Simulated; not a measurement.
# Mn2K2P2, PBEsol: a self-consistent calculation at fixed positions

Program: an electronic-structure code (development build), plane waves with its own PAW datasets. The cell is strained, with displaced atoms. It was generated, and needn't be a real material.

## Input

Lengths are in Å, energies in eV and positions fractional. Keys for the starting density, mixing and convergence are left out.

```yaml
crystal:
  lattice:
    - [4.331277, 0.000513, 0.004501]
    - [0.000513, 4.333643, -0.006044]
    - [0.008073, -0.010841, 7.796671]
  atoms:
    - { symbol: Mn, position: [0.999385, 0.003959, 0.996468] }
    - { symbol: Mn, position: [0.534406, 0.520715, 0.001079] }
    - { symbol: K, position: [0.519131, 0.002461, 0.64079] }
    - { symbol: K, position: [0.979788, 0.506371, 0.354919] }
    - { symbol: P, position: [0.525895, 0.996465, 0.186826] }
    - { symbol: P, position: [0.002592, 0.495357, 0.812425] }
kpoints:
  mp_grid: { grid: [4, 4, 3], shift: [0.0, 0.5, 0.0] }
magnetization:
  spin_polarized: false
scf:
  occupations: { method: methfessel_paxton, width: 0.0433 }
  lower_state_search: "off"
hamiltonian:
  pseudopotentials: { kind: paw }
  xc: pbesol
basis:
  ecutwfc: 420
```

## Result

- Free energy: -12248.2594 eV per cell, -2041.3766 eV per atom (its zero depends on the PAW datasets)
- Energy extrapolated to zero smearing: -12248.2590 eV per cell
- Valence electrons: 58
- k-points at the start of the run: 24
- Spin: not polarised

Electrons near each atom are the smooth valence density's integral over a sphere (radii in Å: Mn 1.40, K 1.40, P 1.39). The spheres may overlap, only waves up to 11 Å⁻¹ are summed, and the values aren't ionic charges.

| Atom | Electrons |
|---|---|
| Mn 1 | 14.15 |
| Mn 2 | 14.17 |
| K 3 | 7.85 |
| K 4 | 7.86 |
| P 5 | 4.35 |
| P 6 | 4.35 |

Long-wave Fourier components of the smooth valence density, as its integral over the cell times exp(-iG·r), in electrons:

| h k l | d, Å | Re | Im |
|---|---|---|---|
| 0 0 1 | 7.797 | 21.7 | 0.09 |
| 0 1 0 | 4.334 | 0.11 | 1.45 |
| 1 0 0 | 4.331 | 0.33 | 4.81 |
| 0 0 2 | 3.898 | 16.8 | 0.27 |
| 0 1 -1 | 3.792 | -0.43 | -3.65 |
| 1 0 1 | 3.790 | 0.91 | -2.27 |
| 0 1 1 | 3.783 | 0.38 | 5.94 |
| 1 0 -1 | 3.783 | -0.10 | 5.89 |
| 1 1 0 | 3.064 | 6.41 | -3.32 |
| 1 -1 0 | 3.063 | 7.05 | -0.47 |
| 0 1 -2 | 2.902 | 0.51 | 12.2 |
| 1 0 2 | 2.901 | 0.15 | 14.0 |
| 1 0 -2 | 2.895 | -0.24 | -10.4 |
| 0 1 2 | 2.894 | 0.17 | -10.0 |

This state isn't known to be the ground state.
